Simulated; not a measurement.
# O4F4H4Cu4, a composed functional: a self-consistent calculation at fixed positions

Program: an electronic-structure code (development build), plane waves with its own PAW datasets. The cell is a known structure type with other elements put in, at an estimated volume. It was generated, and needn't be a real material.

## Input

Lengths are in Å, energies in eV and positions fractional. Keys for the starting density, mixing and convergence are left out.

```yaml
crystal:
  lattice:
    - [4.443042, 0.0, 0.0]
    - [0.0, 5.299781, 0.0]
    - [0.0, 0.0, 6.138614]
  atoms:
    - { symbol: O, position: [0.5348, 0.0965, 0.1222] }
    - { symbol: O, position: [0.9652, 0.9035, 0.6222] }
    - { symbol: O, position: [0.0348, 0.4035, 0.8778] }
    - { symbol: O, position: [0.4652, 0.5965, 0.3778] }
    - { symbol: F, position: [0.4099, 0.1076, 0.6233] }
    - { symbol: F, position: [0.0901, 0.8924, 0.1233] }
    - { symbol: F, position: [0.9099, 0.3924, 0.3767] }
    - { symbol: F, position: [0.5901, 0.6076, 0.8767] }
    - { symbol: H, position: [0.3565, 0.0076, 0.1305] }
    - { symbol: H, position: [0.1435, 0.9924, 0.6305] }
    - { symbol: H, position: [0.8565, 0.4924, 0.8695] }
    - { symbol: H, position: [0.6435, 0.5076, 0.3695] }
    - { symbol: Cu, position: [0.2459, 0.5066, 0.6159] }
    - { symbol: Cu, position: [0.2541, 0.4934, 0.1159] }
    - { symbol: Cu, position: [0.7459, 0.9934, 0.3841] }
    - { symbol: Cu, position: [0.7541, 0.0066, 0.8841] }
kpoints:
  mp_grid: { grid: [4, 4, 3], shift: [0.5, 0.0, 0.0] }
magnetization:
  spin_polarized: false
scf:
  occupations: { method: fermi_dirac }
  lower_state_search: "off"
hamiltonian:
  pseudopotentials: { kind: paw }
  xc: { exchange: { slater: 0.11, b88: 0.89 }, correlation: pbesol }
basis:
  ecutwfc: 420
```

## Result

- Free energy: -32070.3981 eV per cell, -2004.3999 eV per atom (its zero depends on the PAW datasets)
- Energy extrapolated to zero smearing: -32070.2385 eV per cell
- Valence electrons: 132
- k-points at the start of the run: 12
- Spin: not polarised

Electrons near each atom are the smooth valence density's integral over a sphere (radii in Å: O 0.95, F 0.96, H 0.66, Cu 1.40). The spheres may overlap, only waves up to 11 Å⁻¹ are summed, and the values aren't ionic charges.

| Atom | Electrons |
|---|---|
| O 1 | 5.91 |
| O 2 | 5.91 |
| O 3 | 5.91 |
| O 4 | 5.91 |
| F 5 | 6.72 |
| F 6 | 6.72 |
| F 7 | 6.72 |
| F 8 | 6.72 |
| H 9 | 1.27 |
| H 10 | 1.27 |
| H 11 | 1.27 |
| H 12 | 1.27 |
| Cu 13 | 18.80 |
| Cu 14 | 18.80 |
| Cu 15 | 18.80 |
| Cu 16 | 18.80 |

Long-wave Fourier components of the smooth valence density, as its integral over the cell times exp(-iG·r), in electrons:

| h k l | d, Å | Re | Im |
|---|---|---|---|
| 0 1 1 | 4.012 | 0.00 | 0.45 |
| 0 1 -1 | 4.012 | 0.00 | 0.45 |
| 1 0 1 | 3.599 | 0.00 | 1.55 |
| 1 0 -1 | 3.599 | 0.00 | -1.55 |
| 1 1 0 | 3.405 | 0.00 | 52.6 |
| 1 -1 0 | 3.405 | 0.00 | 52.6 |
| 0 0 2 | 3.069 | 7.64 | 0.00 |
| 1 1 1 | 2.978 | 0.21 | -5.01 |
| 1 1 -1 | 2.978 | 0.21 | 5.01 |
| 1 -1 1 | 2.978 | 0.21 | 5.01 |
| 1 -1 -1 | 2.978 | 0.21 | -5.01 |
| 0 1 2 | 2.656 | 0.00 | 23.0 |
| 0 1 -2 | 2.656 | 0.00 | -23.0 |
| 0 2 0 | 2.650 | 66.2 | 0.00 |

This state isn't known to be the ground state.
